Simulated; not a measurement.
# Re, PBE: a self-consistent calculation at fixed positions

Program: an electronic-structure code (development build), plane waves with its own PAW datasets. The system is an isolated atom, molecule or cluster in a periodic box.

## Input

Lengths are in Å, energies in eV and positions fractional. Keys for the starting density, mixing and convergence are left out.

```yaml
crystal:
  lattice:
    - [7.466008, 0.0, 0.0]
    - [0.0, 7.514845, 0.0]
    - [0.0, 0.0, 7.70472]
  atoms:
    - { symbol: Re, position: [0.5, 0.5, 0.5], spin: 5.0 }
kpoints:
  mp_grid: { grid: [1, 1, 1], shift: [0.0, 0.0, 0.0] }
magnetization:
  spin_polarized: true
scf:
  occupations: { method: fermi_dirac }
hamiltonian:
  pseudopotentials: { kind: paw }
  xc: pbe
basis:
  ecutwfc: 420
```

## Result

- Free energy: -10860.3333 eV per cell, -10860.3333 eV per atom (its zero depends on the PAW datasets)
- Energy extrapolated to zero smearing: -10860.3315 eV per cell
- Valence electrons: 15
- k-points at the start of the run: 1
- Spin: collinear
- Total spin moment of the cell: about 5.0 μB

Electrons near each atom are the smooth valence density's integral over a sphere (radii in Å: Re 1.40). The spheres may overlap, only waves up to 11 Å⁻¹ are summed, and the values aren't ionic charges. The spin moments are the program's own, from other spheres that don't overlap.

| Atom | Electrons | Spin moment, μB |
|---|---|---|
| Re 1 | 12.90 | 5.02 |

Long-wave Fourier components of the smooth valence density, as its integral over the cell times exp(-iG·r), in electrons:

| h k l | d, Å | Re | Im |
|---|---|---|---|
| 0 0 1 | 7.705 | -13.4 | 0.00 |
| 0 1 0 | 7.515 | -13.3 | 0.00 |
| 1 0 0 | 7.466 | -13.3 | 0.00 |
| 0 1 1 | 5.380 | 12.0 | 0.00 |
| 0 1 -1 | 5.380 | 12.0 | 0.00 |
| 1 0 1 | 5.362 | 12.0 | 0.00 |
| 1 0 -1 | 5.362 | 12.0 | 0.00 |
| 1 1 0 | 5.296 | 12.0 | 0.00 |
| 1 -1 0 | 5.296 | 12.0 | 0.00 |
| 1 1 1 | 4.365 | -10.9 | 0.00 |
| 1 1 -1 | 4.365 | -10.9 | 0.00 |
| 1 -1 1 | 4.365 | -10.9 | 0.00 |
| 1 -1 -1 | 4.365 | -10.9 | 0.00 |
| 0 0 2 | 3.852 | 10.1 | 0.00 |

This state isn't known to be the ground state.
